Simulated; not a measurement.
# Na4O8Rh4, r2SCAN +U: a self-consistent calculation at fixed positions

Program: an electronic-structure code (development build), plane waves with its own PAW datasets. The cell is a slab in vacuum. It was generated, and needn't be a real material.

## Input

Lengths are in Å, energies in eV and positions fractional. Keys for the starting density, mixing and convergence are left out.

```yaml
crystal:
  lattice:
    - [3.082854, 0.0, 0.0]
    - [-0.010489, 6.292581, 0.0]
    - [0.0, 0.0, 23.85655295]
  atoms:
    - { symbol: Na, position: [0.747703, 0.879515, 0.36286891] }
    - { symbol: Na, position: [0.248661, 0.63224, 0.45627908] }
    - { symbol: Na, position: [0.774044, 0.388711, 0.54427595] }
    - { symbol: Na, position: [0.254701, 0.143183, 0.63790766] }
    - { symbol: O, position: [0.229684, 0.595282, 0.35629624] }
    - { symbol: O, position: [0.73189, 0.352422, 0.44843743] }
    - { symbol: O, position: [0.233848, 0.093963, 0.54067569] }
    - { symbol: O, position: [0.742994, 0.85636, 0.6347638] }
    - { symbol: O, position: [0.273944, 0.158913, 0.36827752] }
    - { symbol: O, position: [0.77786, 0.915821, 0.45813753] }
    - { symbol: O, position: [0.22293, 0.676788, 0.55076017] }
    - { symbol: O, position: [0.754868, 0.427762, 0.64370377] }
    - { symbol: Rh, position: [0.75491, 0.384997, 0.3626372] }
    - { symbol: Rh, position: [0.254294, 0.128409, 0.45428442] }
    - { symbol: Rh, position: [0.74885, 0.887981, 0.54553083] }
    - { symbol: Rh, position: [0.260159, 0.641377, 0.64154001] }
kpoints:
  mp_grid: { grid: [6, 3, 1], shift: [0.0, 0.5, 0.0] }
magnetization:
  spin_polarized: false
scf:
  occupations: { method: fermi_dirac }
  lower_state_search: "off"
hamiltonian:
  pseudopotentials: { kind: paw }
  xc: r2scan
  hubbard:
    projectors: all-electron-ortho-atomic
    sites: [{ species: Rh, l: d, u: 2.99, j: 0.44 }]
efield:
  axis: 3
  dipole_correction: true
basis:
  ecutwfc: 500
```

## Result

- Free energy: -36156.0544 eV per cell, -2259.7534 eV per atom (its zero depends on the PAW datasets)
- Energy extrapolated to zero smearing: -36156.0510 eV per cell
- Valence electrons: 152
- k-points at the start of the run: 10
- Spin: not polarised

Electrons near each atom are the smooth valence density's integral over a sphere (radii in Å: Na 1.40, O 0.95, Rh 1.40). The spheres may overlap, only waves up to 11 Å⁻¹ are summed, and the values aren't ionic charges.

| Atom | Electrons |
|---|---|
| Na 1 | 8.46 |
| Na 2 | 8.56 |
| Na 3 | 8.51 |
| Na 4 | 8.42 |
| O 5 | 5.66 |
| O 6 | 5.69 |
| O 7 | 5.76 |
| O 8 | 5.69 |
| O 9 | 5.69 |
| O 10 | 5.74 |
| O 11 | 5.70 |
| O 12 | 5.66 |
| Rh 13 | 16.38 |
| Rh 14 | 16.62 |
| Rh 15 | 16.69 |
| Rh 16 | 16.33 |

Eigenvalues of the Hubbard occupation matrices (for one spin):

- Rh 13 4d: 0.38 0.42 0.99 0.99 0.99
- Rh 14 4d: 0.39 0.41 0.99 0.99 0.99
- Rh 15 4d: 0.39 0.41 0.99 0.99 0.99
- Rh 16 4d: 0.38 0.42 0.98 0.99 0.99

Long-wave Fourier components of the smooth valence density, as its integral over the cell times exp(-iG·r), in electrons:

| h k l | d, Å | Re | Im |
|---|---|---|---|
| 0 0 1 | 23.857 | -121 | 0.33 |
| 0 0 2 | 11.928 | 49.5 | 0.29 |
| 0 0 3 | 7.952 | 15.0 | -1.57 |
| 0 1 0 | 6.293 | 0.78 | 1.23 |
| 0 1 1 | 6.085 | -19.3 | 0.41 |
| 0 1 -1 | 6.085 | 8.40 | -1.34 |
| 0 0 4 | 5.964 | -36.1 | 2.13 |
| 0 1 2 | 5.566 | 35.1 | -2.50 |
| 0 1 -2 | 5.566 | -5.13 | 0.47 |
| 0 1 3 | 4.934 | -37.1 | 3.23 |
| 0 1 -3 | 4.934 | -3.48 | 0.03 |
| 0 0 5 | 4.771 | 13.4 | -0.97 |
| 0 1 4 | 4.329 | 23.9 | -1.74 |
| 0 1 -4 | 4.329 | 7.42 | 0.52 |

This state isn't known to be the ground state.
